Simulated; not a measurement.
# Cl6Ga2, revPBE0: a self-consistent calculation at fixed positions

Program: an electronic-structure code (development build), plane waves with its own PAW datasets. The cell is strained, with displaced atoms. It was generated, and needn't be a real material.

## Input

Lengths are in Å, energies in eV and positions fractional. Keys for the starting density, mixing and convergence are left out.

```yaml
crystal:
  lattice:
    - [-0.048243, 7.400103, 0.036131]
    - [5.968796, -3.742095, -0.165686]
    - [-1.734526, 3.682969, -5.71812]
  atoms:
    - { symbol: Cl, position: [0.722351, 0.981245, 0.004839] }
    - { symbol: Cl, position: [0.215351, 0.972769, 0.049557] }
    - { symbol: Cl, position: [0.297347, 0.189099, 0.563612] }
    - { symbol: Cl, position: [0.673058, 0.800274, 0.407314] }
    - { symbol: Cl, position: [0.169089, 0.538595, 0.175455] }
    - { symbol: Cl, position: [0.834589, 0.458606, 0.768642] }
    - { symbol: Ga, position: [0.372436, 0.955118, 0.203079] }
    - { symbol: Ga, position: [0.624421, 0.077252, 0.730911] }
kpoints:
  mp_grid: { grid: [2, 2, 2], shift: [0, 0, 0] }
magnetization:
  spin_polarized: false
scf:
  occupations: { method: fermi_dirac }
hamiltonian:
  pseudopotentials: { kind: paw }
  xc: revpbe0
basis:
  ecutwfc: 420
```

## Result

The hybrid ran on the mesh above. Its free energy and density were then corrected to a 3×3×3 mesh, by adding the change that a revPBE run showed between the two meshes.

- Free energy: -14074.7417 eV per cell, -1759.3427 eV per atom (its zero depends on the PAW datasets)
- Valence electrons: 68
- k-points at the start of the run: 8
- Spin: not polarised

Electrons near each atom are the smooth valence density's integral over a sphere (radii in Å: Cl 1.28, Ga 1.40). The spheres may overlap, only waves up to 11 Å⁻¹ are summed, and the values aren't ionic charges.

| Atom | Electrons |
|---|---|
| Cl 1 | 6.23 |
| Cl 2 | 6.33 |
| Cl 3 | 6.21 |
| Cl 4 | 6.18 |
| Cl 5 | 6.19 |
| Cl 6 | 6.15 |
| Ga 7 | 12.48 |
| Ga 8 | 11.77 |

Long-wave Fourier components of the smooth valence density, as its integral over the cell times exp(-iG·r), in electrons:

| h k l | d, Å | Re | Im |
|---|---|---|---|
| 1 -1 1 | 5.847 | -10.2 | -2.52 |
| 1 0 0 | 5.818 | -14.2 | -0.78 |
| 0 0 1 | 5.777 | 6.22 | -2.08 |
| 0 1 0 | 5.739 | 24.6 | -0.44 |
| 1 -1 0 | 5.220 | -19.8 | -1.45 |
| 1 0 1 | 5.137 | -17.1 | -3.35 |
| 0 1 -1 | 4.739 | -9.51 | 6.54 |
| 2 -1 1 | 3.700 | 26.5 | 8.83 |
| 0 1 1 | 3.624 | 18.2 | 0.78 |
| 1 0 -1 | 3.511 | 20.8 | -3.49 |
| 1 -2 1 | 3.506 | -13.8 | -1.77 |
| 1 -1 2 | 3.498 | 18.2 | 11.1 |
| 1 1 0 | 3.469 | -17.4 | -0.30 |
| 2 -2 1 | 3.132 | 1.76 | 6.19 |

This state isn't known to be the ground state.
